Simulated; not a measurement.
# BaAlGeH, PBEsol: a self-consistent calculation at fixed positions

Program: an electronic-structure code (development build), plane waves with its own PAW datasets. The cell matches entry 4302558 of the Crystallography Open Database, at 1.038 times its volume per atom.

## Input

Lengths are in Å, energies in eV and positions fractional. Keys for the starting density, mixing and convergence are left out.

```yaml
crystal:
  lattice:
    - [2.199459, 3.809573, 0.0]
    - [-2.199459, 3.809573, 0.0]
    - [0.0, 0.0, 5.280981]
  atoms:
    - { symbol: Ba, position: [0.0, 0.0, 0.0] }
    - { symbol: Al, position: [0.66667, 0.66666, 0.5395] }
    - { symbol: Ge, position: [0.33333, 0.33334, 0.4551] }
    - { symbol: H, position: [0.66667, 0.66666, 0.8703] }
kpoints:
  mp_grid: { grid: [5, 5, 4], shift: [0.0, 0.0, 0.5] }
magnetization:
  spin_polarized: false
scf:
  occupations: { method: fermi_dirac, width: 0.0309 }
  lower_state_search: "off"
hamiltonian:
  pseudopotentials: { kind: paw }
  xc: pbesol
basis:
  ecutwfc: 420
```

## Result

- Free energy: -10658.4788 eV per cell, -2664.6197 eV per atom (its zero depends on the PAW datasets)
- Energy extrapolated to zero smearing: -10658.4788 eV per cell
- Valence electrons: 28
- k-points at the start of the run: 14
- Spin: not polarised

Electrons near each atom are the smooth valence density's integral over a sphere (radii in Å: Ba 1.40, Al 1.40, Ge 1.40, H 0.66). The spheres may overlap, only waves up to 11 Å⁻¹ are summed, and the values aren't ionic charges.

| Atom | Electrons |
|---|---|
| Ba 1 | 7.37 |
| Al 2 | 2.14 |
| Ge 3 | 12.98 |
| H 4 | 0.67 |

Long-wave Fourier components of the smooth valence density, as its integral over the cell times exp(-iG·r), in electrons:

| h k l | d, Å | Re | Im |
|---|---|---|---|
| 0 0 1 | 5.281 | -6.12 | -2.31 |
| 1 1 0 | 3.810 | -1.56 | 7.93 |
| 0 1 0 | 3.810 | -1.56 | -7.93 |
| 1 0 0 | 3.810 | -1.56 | -7.93 |
| 1 1 1 | 3.090 | 11.3 | -7.17 |
| 1 1 -1 | 3.090 | 5.34 | -9.23 |
| 0 1 1 | 3.090 | 5.34 | 9.23 |
| 0 1 -1 | 3.090 | 11.3 | 7.17 |
| 1 0 1 | 3.090 | 5.34 | 9.23 |
| 1 0 -1 | 3.090 | 11.3 | 7.17 |
| 0 0 2 | 2.640 | 10.2 | 5.33 |
| 1 2 0 | 2.200 | 9.76 | 0.00 |
| 2 1 0 | 2.200 | 9.76 | 0.00 |
| 1 -1 0 | 2.200 | 9.76 | 0.00 |

This state isn't known to be the ground state.
